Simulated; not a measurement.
# Ga3Hf, PBE: a self-consistent calculation at fixed positions

Program: an electronic-structure code (development build), plane waves with its own PAW datasets. The cell is a known structure type with other elements put in, then strained and with its atoms displaced. It was generated, and needn't be a real material.

## Input

Lengths are in Å, energies in eV and positions fractional. Keys for the starting density, mixing and convergence are left out.

```yaml
crystal:
  lattice:
    - [-0.054708, 3.918073, -0.16782]
    - [3.921714, -0.054708, 0.037422]
    - [1.889366, 2.129613, -4.747132]
  atoms:
    - { symbol: Ga, position: [0.478291, 0.421883, 0.010955] }
    - { symbol: Hf, position: [0.986033, 0.039337, 0.945331] }
    - { symbol: Ga, position: [0.712894, 0.240456, 0.486329] }
    - { symbol: Ga, position: [0.173962, 0.743848, 0.482968] }
kpoints:
  mp_grid: { grid: [5, 5, 4], shift: [0.5, 0.0, 0.5] }
magnetization:
  spin_polarized: false
scf:
  occupations: { method: fermi_dirac }
  lower_state_search: "off"
hamiltonian:
  pseudopotentials: { kind: paw }
  xc: pbe
basis:
  ecutwfc: 420
```

## Result

- Free energy: -27071.2231 eV per cell, -6767.8058 eV per atom (its zero depends on the PAW datasets)
- Energy extrapolated to zero smearing: -27071.2058 eV per cell
- Valence electrons: 65
- k-points at the start of the run: 50
- Spin: not polarised

Electrons near each atom are the smooth valence density's integral over a sphere (radii in Å: Ga 1.40, Hf 1.40). The spheres may overlap, only waves up to 11 Å⁻¹ are summed, and the values aren't ionic charges.

| Atom | Electrons |
|---|---|
| Ga 1 | 12.22 |
| Hf 2 | 24.05 |
| Ga 3 | 12.05 |
| Ga 4 | 12.05 |

Long-wave Fourier components of the smooth valence density, as its integral over the cell times exp(-iG·r), in electrons:

| h k l | d, Å | Re | Im |
|---|---|---|---|
| 0 0 1 | 4.669 | 9.44 | 4.44 |
| 1 0 1 | 3.717 | 5.39 | 6.37 |
| 0 1 0 | 3.637 | 10.2 | -9.50 |
| 0 1 1 | 3.592 | 10.2 | -2.24 |
| 1 0 0 | 3.500 | 11.5 | 1.16 |
| 1 -1 0 | 2.805 | 7.29 | -2.81 |
| 1 1 1 | 2.731 | 8.26 | -0.71 |
| 1 0 2 | 2.541 | 4.71 | 12.0 |
| 1 -1 1 | 2.486 | 33.8 | 12.4 |
| 0 1 -1 | 2.458 | 5.20 | -12.6 |
| 0 1 2 | 2.417 | 5.63 | 3.41 |
| 1 1 2 | 2.407 | 32.6 | 19.9 |
| 1 0 -1 | 2.340 | 4.43 | -5.58 |
| 0 0 2 | 2.334 | 33.9 | 10.9 |

This state isn't known to be the ground state.
